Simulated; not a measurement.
# W2N4C, a composed functional: a self-consistent calculation at fixed positions

Program: an electronic-structure code (development build), plane waves with its own PAW datasets. The cell is a crystal's, with a point defect. It was generated, and needn't be a real material.

## Input

Lengths are in Å, energies in eV and positions fractional. Keys for the starting density, mixing and convergence are left out.

```yaml
crystal:
  lattice:
    - [4.345003, 2.551571, -0.043981]
    - [-1.470358, 2.589717, 0.053496]
    - [-0.081181, -1.656501, 5.544335]
  atoms:
    - { symbol: W, position: [0.001211, 0.980969, 0.960896] }
    - { symbol: W, position: [0.505115, 0.490224, 0.968321] }
    - { symbol: "N", position: [0.065081, 0.271946, 0.504794] }
    - { symbol: "N", position: [0.594954, 0.745052, 0.552323] }
    - { symbol: "N", position: [0.415983, 0.266122, 0.462602] }
    - { symbol: "N", position: [0.903947, 0.684582, 0.46839] }
    - { symbol: C, position: [0.781379, 0.26767, 0.519081] }
kpoints:
  mp_grid: { grid: [4, 6, 3], shift: [0.5, 0.0, 0.0] }
magnetization:
  spin_polarized: false
scf:
  occupations: { method: fermi_dirac, width: 0.0161 }
  lower_state_search: "off"
hamiltonian:
  pseudopotentials: { kind: paw }
  xc: { exchange: slater, correlation: pbe }
basis:
  ecutwfc: 420
```

## Result

- Free energy: -21772.3480 eV per cell, -3110.3354 eV per atom (its zero depends on the PAW datasets)
- Energy extrapolated to zero smearing: -21772.3462 eV per cell
- Valence electrons: 52
- k-points at the start of the run: 36
- Spin: not polarised

Electrons near each atom are the smooth valence density's integral over a sphere (radii in Å: W 1.40, N 1.02, C 1.06). The spheres may overlap, only waves up to 11 Å⁻¹ are summed, and the values aren't ionic charges.

| Atom | Electrons |
|---|---|
| W 1 | 12.02 |
| W 2 | 12.00 |
| N 3 | 5.06 |
| N 4 | 4.79 |
| N 5 | 4.58 |
| N 6 | 5.16 |
| C 7 | 4.41 |

Long-wave Fourier components of the smooth valence density, as its integral over the cell times exp(-iG·r), in electrons:

| h k l | d, Å | Re | Im |
|---|---|---|---|
| 0 0 1 | 5.560 | 1.91 | 5.01 |
| 1 0 0 | 4.968 | 0.85 | 4.22 |
| 1 0 -1 | 4.055 | -0.02 | -2.93 |
| 1 0 1 | 3.432 | -1.87 | -3.13 |
| 0 1 0 | 2.901 | -2.18 | -1.87 |
| 0 1 -1 | 2.849 | 2.88 | 2.16 |
| 0 0 2 | 2.780 | 24.7 | 5.83 |
| 1 0 -2 | 2.619 | -0.45 | 0.71 |
| 1 1 -1 | 2.541 | 14.0 | -1.02 |
| 1 -1 0 | 2.532 | 13.9 | -1.16 |
| 2 0 0 | 2.484 | 14.4 | 0.67 |
| 1 1 0 | 2.480 | 6.38 | -0.34 |
| 2 0 -1 | 2.423 | 5.11 | -3.51 |
| 1 -1 1 | 2.408 | 6.20 | 0.99 |

This state isn't known to be the ground state.
